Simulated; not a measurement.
# RbF3Fe, r2SCAN with spin-orbit coupling: a self-consistent calculation at fixed positions

Program: an electronic-structure code (development build), plane waves with its own PAW datasets. The cell is a known structure type with other elements put in, at an estimated volume. It was generated, and needn't be a real material.

## Input

Lengths are in Å, energies in eV and positions fractional. Keys for the starting density, mixing and convergence are left out.

```yaml
crystal:
  lattice:
    - [4.126517, 0.0, 0.0]
    - [0.0, 4.126517, 0.0]
    - [0.0, 0.0, 4.126517]
  atoms:
    - { symbol: Rb, position: [0.0, 0.0, 0.0] }
    - { symbol: F, position: [0.5, 0.5, 0.0] }
    - { symbol: F, position: [0.0, 0.5, 0.5] }
    - { symbol: F, position: [0.5, 0.0, 0.5] }
    - { symbol: Fe, position: [0.5, 0.5, 0.5], spin: 4, spin_axis: [0.0, 0.0, 1.0] }
kpoints:
  mp_grid: { grid: [4, 4, 4], shift: [0.0, 0.0, 0.0] }
magnetization:
  noncollinear: true
  spin_orbit: true
scf:
  occupations: { method: fermi_dirac }
hamiltonian:
  pseudopotentials: { kind: paw_fr }
  xc: r2scan
basis:
  ecutwfc: 500
```

## Result

- Free energy: -10192.3108 eV per cell, -2038.4622 eV per atom (its zero depends on the PAW datasets)
- Energy extrapolated to zero smearing: -10192.3037 eV per cell
- Valence electrons: 46
- k-points at the start of the run: 18
- Spin: spinor wavefunctions
- Total spin moment of the cell: about (0.0, 0.0, 4.0) μB

Electrons near each atom are the smooth valence density's integral over a sphere (radii in Å: Rb 1.40, F 0.96, Fe 1.40). The spheres may overlap, only waves up to 11 Å⁻¹ are summed, and the values aren't ionic charges. The spin moments are the program's own, under a smooth weight round each atom that overlaps its neighbours', so an atom can show some of a neighbour's spin and they needn't add up to the total.

| Atom | Electrons | Spin moment (x, y, z), μB |
|---|---|---|
| Rb 1 | 7.50 | 0.00, 0.00, 0.00 |
| F 2 | 6.76 | 0.00, 0.00, 0.32 |
| F 3 | 6.76 | 0.00, 0.00, 0.26 |
| F 4 | 6.76 | 0.00, 0.00, 0.26 |
| Fe 5 | 15.39 | 0.00, 0.00, 3.54 |

Long-wave Fourier components of the smooth valence density, as its integral over the cell times exp(-iG·r), in electrons:

| h k l | d, Å | Re | Im |
|---|---|---|---|
| 0 0 1 | 4.127 | -13.5 | 0.00 |
| 0 1 0 | 4.127 | -13.4 | 0.00 |
| 1 0 0 | 4.127 | -13.4 | 0.00 |
| 0 1 1 | 2.918 | 9.73 | 0.00 |
| 0 1 -1 | 2.918 | 9.73 | 0.00 |
| 1 0 1 | 2.918 | 9.73 | 0.00 |
| 1 0 -1 | 2.918 | 9.73 | 0.00 |
| 1 1 0 | 2.918 | 9.66 | 0.00 |
| 1 -1 0 | 2.918 | 9.66 | 0.00 |
| 1 1 1 | 2.382 | 7.27 | 0.00 |
| 1 1 -1 | 2.382 | 7.27 | 0.00 |
| 1 -1 1 | 2.382 | 7.27 | 0.00 |
| 1 -1 -1 | 2.382 | 7.27 | 0.00 |
| 0 0 2 | 2.063 | 23.4 | 0.00 |

A later search on this cell and these settings reached a state 3.5 meV per atom lower, so the state above isn't the ground state.
